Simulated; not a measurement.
# CClH3, a composed functional: a self-consistent calculation at fixed positions

Program: an electronic-structure code (development build), plane waves with its own PAW datasets. The system is an isolated atom, molecule or cluster in a periodic box.

## Input

Lengths are in Å, energies in eV and positions fractional. Keys for the starting density, mixing and convergence are left out.

```yaml
crystal:
  lattice:
    - [9.267099, 0.0, 0.0]
    - [0.0, 8.708583, 0.0]
    - [0.0, 0.0, 9.163142]
  atoms:
    - { symbol: C, position: [0.53401487, 0.515632149, 0.523618837] }
    - { symbol: Cl, position: [0.387235053, 0.46851984, 0.391628279] }
    - { symbol: H, position: [0.562209517, 0.412069979, 0.563048854] }
    - { symbol: H, position: [0.4911803, 0.587930021, 0.608371721] }
    - { symbol: H, position: [0.612764947, 0.571853817, 0.466345679] }
kpoints:
  mp_grid: { grid: [1, 1, 1], shift: [0, 0, 0] }
magnetization:
  spin_polarized: false
scf:
  occupations: { method: fixed }
hamiltonian:
  pseudopotentials: { kind: paw }
  xc:
    exchange: hjs_pbesol
    correlation: pbesol
    exx: { coeff: 0.224, omega: 0.257 }
basis:
  ecutwfc: 420
```

## Result

- Free energy: -1362.2225 eV per cell, -272.4445 eV per atom (its zero depends on the PAW datasets)
- Valence electrons: 14
- k-points at the start of the run: 1
- Spin: not polarised

Electrons near each atom are the smooth valence density's integral over a sphere (radii in Å: C 1.06, Cl 1.28, H 0.66). The spheres may overlap, only waves up to 11 Å⁻¹ are summed, and the values aren't ionic charges.

| Atom | Electrons |
|---|---|
| C 1 | 4.56 |
| Cl 2 | 6.26 |
| H 3 | 0.99 |
| H 4 | 0.89 |
| H 5 | 0.96 |

Long-wave Fourier components of the smooth valence density, as its integral over the cell times exp(-iG·r), in electrons:

| h k l | d, Å | Re | Im |
|---|---|---|---|
| 1 0 0 | 9.267 | -11.2 | -2.67 |
| 0 0 1 | 9.163 | -11.3 | -2.91 |
| 0 1 0 | 8.709 | -12.5 | -0.54 |
| 1 0 1 | 6.516 | 6.48 | 3.33 |
| 1 0 -1 | 6.516 | 11.7 | -0.17 |
| 1 1 0 | 6.346 | 9.08 | 2.65 |
| 1 -1 0 | 6.346 | 10.8 | 2.13 |
| 0 1 1 | 6.312 | 9.27 | 2.93 |
| 0 1 -1 | 6.312 | 10.9 | -2.34 |
| 1 1 1 | 5.217 | -4.48 | -2.59 |
| 1 1 -1 | 5.217 | -10.4 | -0.45 |
| 1 -1 1 | 5.217 | -7.14 | -3.44 |
| 1 -1 -1 | 5.217 | -10.5 | 0.81 |
| 2 0 0 | 4.633 | 5.19 | 2.64 |

This state isn't known to be the ground state.
